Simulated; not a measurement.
# Ca2H2Br2, r2SCAN: a self-consistent calculation at fixed positions

Program: an electronic-structure code (development build), plane waves with its own PAW datasets. The cell is a known structure type with other elements put in, then strained and with its atoms displaced. It was generated, and needn't be a real material.

## Input

Lengths are in Å, energies in eV and positions fractional. Keys for the starting density, mixing and convergence are left out.

```yaml
crystal:
  lattice:
    - [3.891291, 0.047566, 0.028452]
    - [0.047566, 3.853201, 0.017494]
    - [0.062488, 0.038422, 8.627197]
  atoms:
    - { symbol: Ca, position: [0.004348, 0.540262, 0.149467] }
    - { symbol: Ca, position: [0.491368, 0.987021, 0.848665] }
    - { symbol: H, position: [0.022351, 0.02825, 0.995187] }
    - { symbol: H, position: [0.469481, 0.50259, 0.016819] }
    - { symbol: Br, position: [0.031438, 0.433861, 0.686581] }
    - { symbol: Br, position: [0.492887, 0.034147, 0.344017] }
kpoints:
  mp_grid: { grid: [5, 5, 2], shift: [0.5, 0.0, 0.5] }
magnetization:
  spin_polarized: false
scf:
  occupations: { method: fermi_dirac }
  lower_state_search: "off"
hamiltonian:
  pseudopotentials: { kind: paw }
  xc: r2scan
basis:
  ecutwfc: 500
```

## Result

- Free energy: -9269.7562 eV per cell, -1544.9594 eV per atom (its zero depends on the PAW datasets)
- Energy extrapolated to zero smearing: -9269.7562 eV per cell
- Valence electrons: 36
- k-points at the start of the run: 25
- Spin: not polarised

Electrons near each atom are the smooth valence density's integral over a sphere (radii in Å: Ca 1.40, H 0.66, Br 1.40). The spheres may overlap, only waves up to 11 Å⁻¹ are summed, and the values aren't ionic charges.

| Atom | Electrons |
|---|---|
| Ca 1 | 8.35 |
| Ca 2 | 8.38 |
| H 3 | 0.68 |
| H 4 | 0.68 |
| Br 5 | 6.13 |
| Br 6 | 6.09 |

Long-wave Fourier components of the smooth valence density, as its integral over the cell times exp(-iG·r), in electrons:

| h k l | d, Å | Re | Im |
|---|---|---|---|
| 0 0 1 | 8.626 | 6.54 | 0.53 |
| 0 0 2 | 4.313 | -7.50 | 0.83 |
| 1 0 0 | 3.890 | -0.07 | -1.90 |
| 0 1 0 | 3.852 | 0.45 | -0.53 |
| 1 0 1 | 3.566 | 1.44 | -3.70 |
| 0 1 1 | 3.529 | 0.95 | 5.99 |
| 1 0 -1 | 3.527 | 0.05 | 3.25 |
| 0 1 -1 | 3.506 | -2.27 | -1.79 |
| 1 0 2 | 2.910 | -0.83 | -14.2 |
| 0 1 2 | 2.886 | 1.19 | 14.9 |
| 0 0 3 | 2.875 | -3.79 | -1.87 |
| 1 0 -2 | 2.868 | -0.51 | 14.6 |
| 0 1 -2 | 2.861 | -0.12 | -14.0 |
| 1 1 0 | 2.771 | -13.4 | 0.51 |

This state isn't known to be the ground state.
